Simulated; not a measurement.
# Rh3SrB2, a composed functional: a self-consistent calculation at fixed positions

Program: an electronic-structure code (development build), plane waves with its own PAW datasets. The cell is a known structure type with other elements put in, then strained and with its atoms displaced. It was generated, and needn't be a real material.

## Input

Lengths are in Å, energies in eV and positions fractional. Keys for the starting density, mixing and convergence are left out.

```yaml
crystal:
  lattice:
    - [5.391173, 0.155583, 0.03696]
    - [-2.560848, 4.593519, 0.027782]
    - [0.022391, 0.032362, 3.400458]
  atoms:
    - { symbol: Rh, position: [0.509832, 0.998773, 0.460549] }
    - { symbol: Rh, position: [0.527434, 0.504772, 0.518449] }
    - { symbol: Rh, position: [0.025505, 0.519091, 0.532702] }
    - { symbol: Sr, position: [0.983732, 0.994338, 0.011278] }
    - { symbol: B, position: [0.342063, 0.679283, 0.976278] }
    - { symbol: B, position: [0.67188, 0.338869, 0.954911] }
kpoints:
  mp_grid: { grid: [4, 4, 5], shift: [0.0, 0.5, 0.0] }
magnetization:
  spin_polarized: false
scf:
  occupations: { method: fermi_dirac }
  lower_state_search: "off"
hamiltonian:
  pseudopotentials: { kind: paw }
  xc: { exchange: pbe, correlation: pbe }
basis:
  ecutwfc: 420
```

## Result

- Free energy: -23066.8616 eV per cell, -3844.4769 eV per atom (its zero depends on the PAW datasets)
- Energy extrapolated to zero smearing: -23066.8222 eV per cell
- Valence electrons: 67
- k-points at the start of the run: 40
- Spin: not polarised

Electrons near each atom are the smooth valence density's integral over a sphere (radii in Å: Rh 1.40, Sr 1.40, B 1.15). The spheres may overlap, only waves up to 11 Å⁻¹ are summed, and the values aren't ionic charges.

| Atom | Electrons |
|---|---|
| Rh 1 | 16.49 |
| Rh 2 | 16.57 |
| Rh 3 | 16.47 |
| Sr 4 | 8.21 |
| B 5 | 2.77 |
| B 6 | 2.83 |

Long-wave Fourier components of the smooth valence density, as its integral over the cell times exp(-iG·r), in electrons:

| h k l | d, Å | Re | Im |
|---|---|---|---|
| 1 0 0 | 4.784 | -9.14 | 1.86 |
| 0 1 0 | 4.665 | -8.88 | 2.56 |
| 1 -1 0 | 4.551 | -9.16 | -0.02 |
| 0 0 1 | 3.400 | -26.1 | 1.26 |
| 1 0 1 | 2.799 | 13.1 | 2.51 |
| 0 1 1 | 2.772 | 12.9 | -7.58 |
| 1 1 0 | 2.763 | -3.51 | 1.66 |
| 1 0 -1 | 2.744 | 12.5 | -3.05 |
| 1 -1 1 | 2.726 | 12.8 | 1.62 |
| 0 1 -1 | 2.723 | 12.9 | 4.86 |
| 1 -1 -1 | 2.722 | 12.0 | -0.37 |
| 2 -1 0 | 2.692 | -3.13 | 4.34 |
| 1 -2 0 | 2.628 | -3.62 | 2.86 |
| 2 0 0 | 2.392 | 26.9 | -5.91 |

This state isn't known to be the ground state.
